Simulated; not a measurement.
# Ni2Se2, a composed functional: a self-consistent calculation at fixed positions

Program: an electronic-structure code (development build), plane waves with its own PAW datasets. The cell is a known structure type with other elements put in, at an estimated volume. It was generated, and needn't be a real material.

## Input

Lengths are in Å, energies in eV and positions fractional. Keys for the starting density, mixing and convergence are left out.

```yaml
crystal:
  lattice:
    - [3.462475, 0.0, 0.0]
    - [-1.731238, 2.998595, 0.0]
    - [0.0, 0.0, 6.052049]
  atoms:
    - { symbol: Ni, position: [0.0, 0.0, 0.0], spin: 2.0 }
    - { symbol: Ni, position: [0.0, 0.0, 0.5], spin: 2.0 }
    - { symbol: Se, position: [0.3333, 0.6667, 0.25], spin: 0.0 }
    - { symbol: Se, position: [0.6666, 0.3333, 0.75], spin: 0.0 }
kpoints:
  mp_grid: { grid: [6, 6, 3], shift: [0, 0, 0] }
magnetization:
  spin_polarized: true
scf:
  occupations: { method: gaussian, width: 0.0119 }
hamiltonian:
  pseudopotentials: { kind: paw }
  xc:
    exchange: pbe
    correlation: pbe
    exx: { coeff: 0.164, omega: 0.104 }
basis:
  ecutwfc: 420
```

## Result

- Free energy: -22618.2029 eV per cell, -5654.5507 eV per atom (its zero depends on the PAW datasets)
- Energy extrapolated to zero smearing: -22618.2029 eV per cell
- Valence electrons: 68
- k-points at the start of the run: 26
- Spin: collinear
- Total spin moment of the cell: about 0.0 μB

Electrons near each atom are the smooth valence density's integral over a sphere (radii in Å: Ni 1.38, Se 1.40). The spheres may overlap, only waves up to 11 Å⁻¹ are summed, and the values aren't ionic charges. The spin moments are the program's own, from other spheres that don't overlap.

| Atom | Electrons | Spin moment, μB |
|---|---|---|
| Ni 1 | 17.46 | -1.23 |
| Ni 2 | 17.46 | 1.23 |
| Se 3 | 15.24 | 0.00 |
| Se 4 | 15.24 | 0.00 |

Long-wave Fourier components of the smooth valence density, as its integral over the cell times exp(-iG·r), in electrons:

| h k l | d, Å | Re | Im |
|---|---|---|---|
| 0 0 2 | 3.026 | 5.30 | 0.00 |
| 0 1 0 | 2.999 | 16.2 | 0.00 |
| 1 -1 0 | 2.999 | 16.2 | 0.00 |
| 1 0 0 | 2.999 | 16.2 | 0.00 |
| 0 1 1 | 2.687 | 17.5 | 0.00 |
| 0 1 -1 | 2.687 | -17.5 | 0.00 |
| 1 0 1 | 2.687 | -17.5 | -0.01 |
| 1 0 -1 | 2.687 | 17.5 | 0.01 |
| 1 -1 1 | 2.687 | 17.5 | 0.01 |
| 1 -1 -1 | 2.687 | -17.5 | -0.01 |
| 0 1 2 | 2.130 | 30.3 | 0.00 |
| 0 1 -2 | 2.130 | 30.3 | 0.00 |
| 1 0 2 | 2.130 | 30.3 | 0.00 |
| 1 0 -2 | 2.130 | 30.3 | 0.00 |

This state isn't known to be the ground state.
